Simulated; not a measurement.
# SSm, PBE: a self-consistent calculation at fixed positions

Program: an electronic-structure code (development build), plane waves with its own PAW datasets. The cell is a known structure type with other elements put in, then strained and with its atoms displaced. It was generated, and needn't be a real material.

## Input

Lengths are in Å, energies in eV and positions fractional. Keys for the starting density, mixing and convergence are left out.

```yaml
crystal:
  lattice:
    - [0.00079, 2.796416, 2.795404]
    - [2.795995, 0.000237, 2.795957]
    - [2.795641, 2.796615, 0.000591]
  atoms:
    - { symbol: S, position: [0.509891, 0.497316, 0.490565] }
    - { symbol: Sm, position: [0.020805, 0.988359, 0.001215] }
kpoints:
  mp_grid: { grid: [6, 6, 6], shift: [0.0, 0.0, 0.0] }
magnetization:
  spin_polarized: false
scf:
  occupations: { method: fermi_dirac }
  lower_state_search: "off"
hamiltonian:
  pseudopotentials: { kind: paw }
  xc: pbe
basis:
  ecutwfc: 420
```

## Result

- Free energy: -9146.5268 eV per cell, -4573.2634 eV per atom (its zero depends on the PAW datasets)
- Energy extrapolated to zero smearing: -9146.1602 eV per cell
- Valence electrons: 22
- k-points at the start of the run: 112
- Spin: not polarised

Electrons near each atom are the smooth valence density's integral over a sphere (radii in Å: S 1.32, Sm 1.40). The spheres may overlap, only waves up to 11 Å⁻¹ are summed, and the values aren't ionic charges.

| Atom | Electrons |
|---|---|
| S 1 | 5.50 |
| Sm 2 | 13.79 |

Long-wave Fourier components of the smooth valence density, as its integral over the cell times exp(-iG·r), in electrons:

| h k l | d, Å | Re | Im |
|---|---|---|---|
| 1 1 1 | 3.229 | 6.28 | -0.65 |
| 0 1 0 | 3.228 | 6.27 | 0.63 |
| 0 0 1 | 3.228 | 6.30 | -0.25 |
| 1 0 0 | 3.228 | 6.22 | -1.03 |
| 1 0 1 | 2.796 | 10.3 | -1.12 |
| 0 1 1 | 2.795 | 10.4 | 0.71 |
| 1 1 0 | 2.795 | 10.4 | -0.57 |
| 1 1 2 | 1.977 | 5.73 | -0.30 |
| 1 2 1 | 1.977 | 5.74 | 0.06 |
| 2 1 1 | 1.977 | 5.65 | -1.00 |
| 0 1 -1 | 1.977 | 5.73 | 0.37 |
| 1 -1 0 | 1.977 | 5.64 | -1.07 |
| 1 0 -1 | 1.976 | 5.70 | -0.70 |
| 2 1 2 | 1.686 | 3.32 | -0.73 |

This state isn't known to be the ground state.
